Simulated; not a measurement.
# O8Te2Se2, PBE: a self-consistent calculation at fixed positions

Program: an electronic-structure code (development build), plane waves with its own PAW datasets. The cell is strained, with displaced atoms. It was generated, and needn't be a real material.

## Input

Lengths are in Å, energies in eV and positions fractional. Keys for the starting density, mixing and convergence are left out.

```yaml
crystal:
  lattice:
    - [4.582313, -0.028726, 0.05264]
    - [-0.131541, 6.800024, 0.008651]
    - [-2.145461, -3.3818, 5.957633]
  atoms:
    - { symbol: O, position: [0.362509, 0.775652, 0.206897] }
    - { symbol: Te, position: [0.359422, 0.126115, 0.234775] }
    - { symbol: O, position: [0.830974, 0.242798, 0.482725] }
    - { symbol: O, position: [0.678906, 0.047508, 0.089501] }
    - { symbol: O, position: [0.344749, 0.412866, 0.218339] }
    - { symbol: O, position: [0.859632, 0.789603, 0.529494] }
    - { symbol: Se, position: [0.863939, 0.374563, 0.754475] }
    - { symbol: Te, position: [0.636226, 0.877172, 0.79273] }
    - { symbol: O, position: [0.087327, 0.958436, 0.895027] }
    - { symbol: O, position: [0.615392, 0.582635, 0.771286] }
    - { symbol: O, position: [0.615357, 0.187996, 0.767857] }
    - { symbol: Se, position: [0.618075, 0.634375, 0.247653] }
kpoints:
  mp_grid: { grid: [4, 3, 3], shift: [0.5, 0.0, 0.5] }
magnetization:
  spin_polarized: false
scf:
  occupations: { method: fermi_dirac }
  lower_state_search: "off"
hamiltonian:
  pseudopotentials: { kind: paw }
  xc: pbe
basis:
  ecutwfc: 420
```

## Result

- Free energy: -29426.5599 eV per cell, -2452.2133 eV per atom (its zero depends on the PAW datasets)
- Energy extrapolated to zero smearing: -29426.5599 eV per cell
- Valence electrons: 112
- k-points at the start of the run: 18
- Spin: not polarised

Electrons near each atom are the smooth valence density's integral over a sphere (radii in Å: O 0.95, Te 1.40, Se 1.40). The spheres may overlap, only waves up to 11 Å⁻¹ are summed, and the values aren't ionic charges.

| Atom | Electrons |
|---|---|
| O 1 | 5.89 |
| Te 2 | 14.16 |
| O 3 | 5.76 |
| O 4 | 5.85 |
| O 5 | 5.72 |
| O 6 | 5.67 |
| Se 7 | 16.34 |
| Te 8 | 14.69 |
| O 9 | 5.71 |
| O 10 | 5.77 |
| O 11 | 5.72 |
| Se 12 | 16.69 |

Long-wave Fourier components of the smooth valence density, as the integral over the cell of the density times exp(-iG·r), in electrons:

| h k l | d, Å | Re | Im |
|---|---|---|---|
| 0 0 1 | 5.987 | 7.46 | 0.75 |
| 0 1 0 | 5.918 | 5.53 | 0.23 |
| 0 1 -1 | 5.907 | 5.56 | 0.83 |
| 1 0 0 | 4.314 | -22.1 | 27.0 |
| 1 0 -1 | 4.242 | 19.9 | -25.9 |
| 1 -1 0 | 3.844 | 2.70 | 2.48 |
| 1 1 -1 | 3.754 | -2.70 | -2.76 |
| 0 1 1 | 3.446 | 11.2 | 2.64 |
| 0 1 -2 | 3.439 | 14.2 | -2.43 |
| 0 2 -1 | 3.400 | 47.5 | -3.08 |
| 1 -1 1 | 3.264 | -5.94 | -15.7 |
| 1 1 0 | 3.212 | -7.39 | -16.2 |
| 1 -1 -1 | 3.207 | 5.15 | 19.7 |
| 1 1 -2 | 3.150 | 6.67 | 21.0 |

This state isn't known to be the ground state.
